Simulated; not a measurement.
# Sc3OsC4, PBEsol with spin-orbit coupling: a self-consistent calculation at fixed positions

Program: an electronic-structure code (development build), plane waves with its own PAW datasets. The cell matches entry 4302611 of the Crystallography Open Database, at 1.001 times its volume per atom.

## Input

Lengths are in Å, energies in eV and positions fractional. Keys for the starting density, mixing and convergence are left out.

```yaml
crystal:
  lattice:
    - [0.0, 4.4804, 0.0]
    - [3.327842, 0.0, 0.0]
    - [1.663921, 2.2402, -6.179879]
  atoms:
    - { symbol: Sc, position: [0.5, 0.0, 0.0] }
    - { symbol: Sc, position: [0.19096, 0.19096, 0.61808] }
    - { symbol: Sc, position: [0.80904, 0.80904, 0.38192] }
    - { symbol: Os, position: [0.0, 0.5, 0.0] }
    - { symbol: C, position: [0.53279, 0.37139, 0.25722] }
    - { symbol: C, position: [0.20999, 0.37139, 0.25722] }
    - { symbol: C, position: [0.46721, 0.62861, 0.74278] }
    - { symbol: C, position: [0.79001, 0.62861, 0.74278] }
kpoints:
  mp_grid: { grid: [4, 6, 3], shift: [0.0, 0.0, 0.0] }
magnetization:
  noncollinear: true
  spin_orbit: true
scf:
  occupations: { method: cold, width: 0.1845 }
hamiltonian:
  pseudopotentials: { kind: paw_fr }
  xc: pbesol
basis:
  ecutwfc: 420
```

## Result

- Free energy: -18604.8582 eV per cell, -2325.6073 eV per atom (its zero depends on the PAW datasets)
- Energy extrapolated to zero smearing: -18604.8549 eV per cell
- Valence electrons: 65
- k-points at the start of the run: 38
- Spin: spinor wavefunctions, with every site's spin moment under 0.01 μB

Electrons near each atom are the smooth valence density's integral over a sphere (radii in Å: Sc 1.40, Os 1.40, C 1.06). The spheres may overlap, only waves up to 11 Å⁻¹ are summed, and the values aren't ionic charges.

| Atom | Electrons |
|---|---|
| Sc 1 | 10.06 |
| Sc 2 | 9.91 |
| Sc 3 | 9.91 |
| Os 4 | 15.13 |
| C 5 | 4.12 |
| C 6 | 4.12 |
| C 7 | 4.12 |
| C 8 | 4.12 |

Long-wave Fourier components of the smooth valence density, as its integral over the cell times exp(-iG·r), in electrons:

| h k l | d, Å | Re | Im |
|---|---|---|---|
| 0 0 1 | 6.180 | 8.75 | 0.00 |
| 1 0 0 | 4.212 | 5.24 | 0.00 |
| 1 0 1 | 4.212 | 5.24 | 0.00 |
| 0 1 0 | 3.213 | -5.00 | 0.00 |
| 0 1 1 | 3.213 | -5.00 | 0.00 |
| 0 0 2 | 3.090 | 7.45 | 0.00 |
| 1 0 2 | 3.033 | -5.04 | 0.00 |
| 1 0 -1 | 3.033 | -5.04 | 0.00 |
| 1 1 1 | 2.671 | 2.18 | 0.00 |
| 1 -1 0 | 2.671 | 2.18 | 0.00 |
| 0 1 2 | 2.589 | -5.94 | 0.00 |
| 0 1 -1 | 2.589 | -5.95 | 0.00 |
| 1 1 0 | 2.452 | -20.2 | 0.00 |
| 1 1 2 | 2.452 | -20.2 | 0.00 |

This state isn't known to be the ground state.
